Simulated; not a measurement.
# La4Pb2Zn10, r2SCAN: a self-consistent calculation at fixed positions

Program: an electronic-structure code (development build), plane waves with its own PAW datasets. The cell is strained, with displaced atoms. It was generated, and needn't be a real material.

## Input

Lengths are in Å, energies in eV and positions fractional. Keys for the starting density, mixing and convergence are left out.

```yaml
crystal:
  lattice:
    - [4.716897, 0.091251, -0.02572]
    - [2.189797, -8.24992, 0.058777]
    - [0.05179, 0.078048, -9.268292]
  atoms:
    - { symbol: La, position: [0.834666, 0.384129, 0.752481] }
    - { symbol: La, position: [0.191173, 0.566902, 0.244311] }
    - { symbol: La, position: [0.000927, 0.998263, 0.966293] }
    - { symbol: La, position: [0.978842, 0.994422, 0.508556] }
    - { symbol: Pb, position: [0.464632, 0.121017, 0.765454] }
    - { symbol: Pb, position: [0.549138, 0.902121, 0.24314] }
    - { symbol: Zn, position: [0.188039, 0.649368, 0.906619] }
    - { symbol: Zn, position: [0.812808, 0.376764, 0.401386] }
    - { symbol: Zn, position: [0.799879, 0.384735, 0.10287] }
    - { symbol: Zn, position: [0.226226, 0.64275, 0.60411] }
    - { symbol: Zn, position: [0.354322, 0.313324, 0.997605] }
    - { symbol: Zn, position: [0.683368, 0.684799, 0.489522] }
    - { symbol: Zn, position: [0.688484, 0.690919, 0.025581] }
    - { symbol: Zn, position: [0.348574, 0.323328, 0.532412] }
    - { symbol: Zn, position: [0.580065, 0.812611, 0.759407] }
    - { symbol: Zn, position: [0.392313, 0.198937, 0.259514] }
kpoints:
  mp_grid: { grid: [4, 2, 2], shift: [0.0, 0.0, 0.5] }
magnetization:
  spin_polarized: false
scf:
  occupations: { method: gaussian, width: 0.0101 }
  lower_state_search: "off"
hamiltonian:
  pseudopotentials: { kind: paw }
  xc: r2scan
basis:
  ecutwfc: 500
```

## Result

- Free energy: -82162.9372 eV per cell, -5135.1836 eV per atom (its zero depends on the PAW datasets)
- Energy extrapolated to zero smearing: -82162.9372 eV per cell
- Valence electrons: 192
- k-points at the start of the run: 8
- Spin: not polarised

Electrons near each atom are the smooth valence density's integral over a sphere (radii in Å: La 1.40, Pb 1.40, Zn 1.40). The spheres may overlap, only waves up to 11 Å⁻¹ are summed, and the values aren't ionic charges.

| Atom | Electrons |
|---|---|
| La 1 | 8.19 |
| La 2 | 8.22 |
| La 3 | 8.16 |
| La 4 | 8.13 |
| Pb 5 | 12.42 |
| Pb 6 | 12.26 |
| Zn 7 | 11.25 |
| Zn 8 | 11.27 |
| Zn 9 | 11.33 |
| Zn 10 | 11.23 |
| Zn 11 | 11.37 |
| Zn 12 | 11.27 |
| Zn 13 | 11.35 |
| Zn 14 | 11.32 |
| Zn 15 | 11.24 |
| Zn 16 | 11.29 |

Long-wave Fourier components of the smooth valence density, as its integral over the cell times exp(-iG·r), in electrons:

| h k l | d, Å | Re | Im |
|---|---|---|---|
| 0 0 1 | 9.267 | 2.49 | 2.15 |
| 0 1 0 | 8.290 | -17.8 | -0.76 |
| 0 1 -1 | 6.231 | 12.4 | -3.72 |
| 0 1 1 | 6.128 | -9.26 | 5.95 |
| 0 0 2 | 4.633 | 10.2 | -0.90 |
| 1 0 0 | 4.582 | -25.3 | 1.76 |
| 1 1 0 | 4.488 | -24.4 | 3.35 |
| 0 2 0 | 4.145 | -24.5 | 4.37 |
| 1 0 1 | 4.132 | 8.79 | -0.20 |
| 1 0 -1 | 4.083 | -9.03 | -0.03 |
| 0 1 -2 | 4.074 | -24.3 | -2.21 |
| 1 1 1 | 4.048 | -10.5 | 7.88 |
| 1 1 -1 | 4.030 | 5.06 | -6.02 |
| 0 1 2 | 4.016 | -22.4 | 11.4 |

This state isn't known to be the ground state.
